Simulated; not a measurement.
# Se4Au2Br2, HSE06: a self-consistent calculation at fixed positions

Program: an electronic-structure code (development build), plane waves with its own PAW datasets. The cell is a known structure type with other elements put in, at an estimated volume. It was generated, and needn't be a real material.

## Input

Lengths are in Å, energies in eV and positions fractional. Keys for the starting density, mixing and convergence are left out.

```yaml
crystal:
  lattice:
    - [3.72726, 0.0, 0.0]
    - [0.0, 11.559468, 0.0]
    - [0.0, 0.0, 4.35674]
  atoms:
    - { symbol: Se, position: [0.5, 0.08158, 0.19745] }
    - { symbol: Se, position: [0.5, 0.41842, 0.19745] }
    - { symbol: Se, position: [0.5, 0.91842, 0.80255] }
    - { symbol: Se, position: [0.5, 0.58158, 0.80255] }
    - { symbol: Au, position: [0.0, 0.0, 0.5] }
    - { symbol: Au, position: [0.0, 0.5, 0.5] }
    - { symbol: Br, position: [0.0, 0.25, 0.73103] }
    - { symbol: Br, position: [0.0, 0.75, 0.26897] }
kpoints:
  mp_grid: { grid: [3, 1, 3], shift: [0, 0, 0] }
magnetization:
  spin_polarized: false
scf:
  occupations: { method: fermi_dirac }
hamiltonian:
  pseudopotentials: { kind: paw }
  xc: hse06
basis:
  ecutwfc: 420
```

## Result

The hybrid ran on the mesh above. Its free energy and density were then corrected to a 5×2×4 mesh, by adding the change that a PBE run showed between the two meshes.

- Free energy: -53756.3880 eV per cell, -6719.5485 eV per atom (its zero depends on the PAW datasets)
- Valence electrons: 116
- k-points at the start of the run: 4
- Spin: not polarised

Electrons near each atom are the smooth valence density's integral over a sphere (radii in Å: Se 1.40, Au 1.40, Br 1.40). The spheres may overlap, only waves up to 11 Å⁻¹ are summed, and the values aren't ionic charges.

| Atom | Electrons |
|---|---|
| Se 1 | 14.93 |
| Se 2 | 14.93 |
| Se 3 | 14.93 |
| Se 4 | 14.93 |
| Au 5 | 18.06 |
| Au 6 | 18.06 |
| Br 7 | 6.04 |
| Br 8 | 6.04 |

Long-wave Fourier components of the smooth valence density, as its integral over the cell times exp(-iG·r), in electrons:

| h k l | d, Å | Re | Im |
|---|---|---|---|
| 0 2 0 | 5.780 | 50.8 | 0.00 |
| 0 0 1 | 4.357 | -14.0 | 0.00 |
| 0 1 1 | 4.077 | -14.6 | 0.00 |
| 0 1 -1 | 4.077 | 14.6 | 0.00 |
| 1 0 0 | 3.727 | -13.1 | 0.00 |
| 0 2 1 | 3.479 | -17.5 | 0.00 |
| 0 2 -1 | 3.479 | -17.5 | 0.00 |
| 1 2 0 | 3.132 | -4.98 | 0.00 |
| 1 -2 0 | 3.132 | -4.98 | 0.00 |
| 0 4 0 | 2.890 | 8.71 | 0.00 |
| 0 3 1 | 2.886 | -45.1 | 0.00 |
| 0 3 -1 | 2.886 | 45.1 | 0.00 |
| 1 0 1 | 2.832 | -36.3 | 0.00 |
| 1 0 -1 | 2.832 | -36.3 | 0.00 |

This state isn't known to be the ground state.
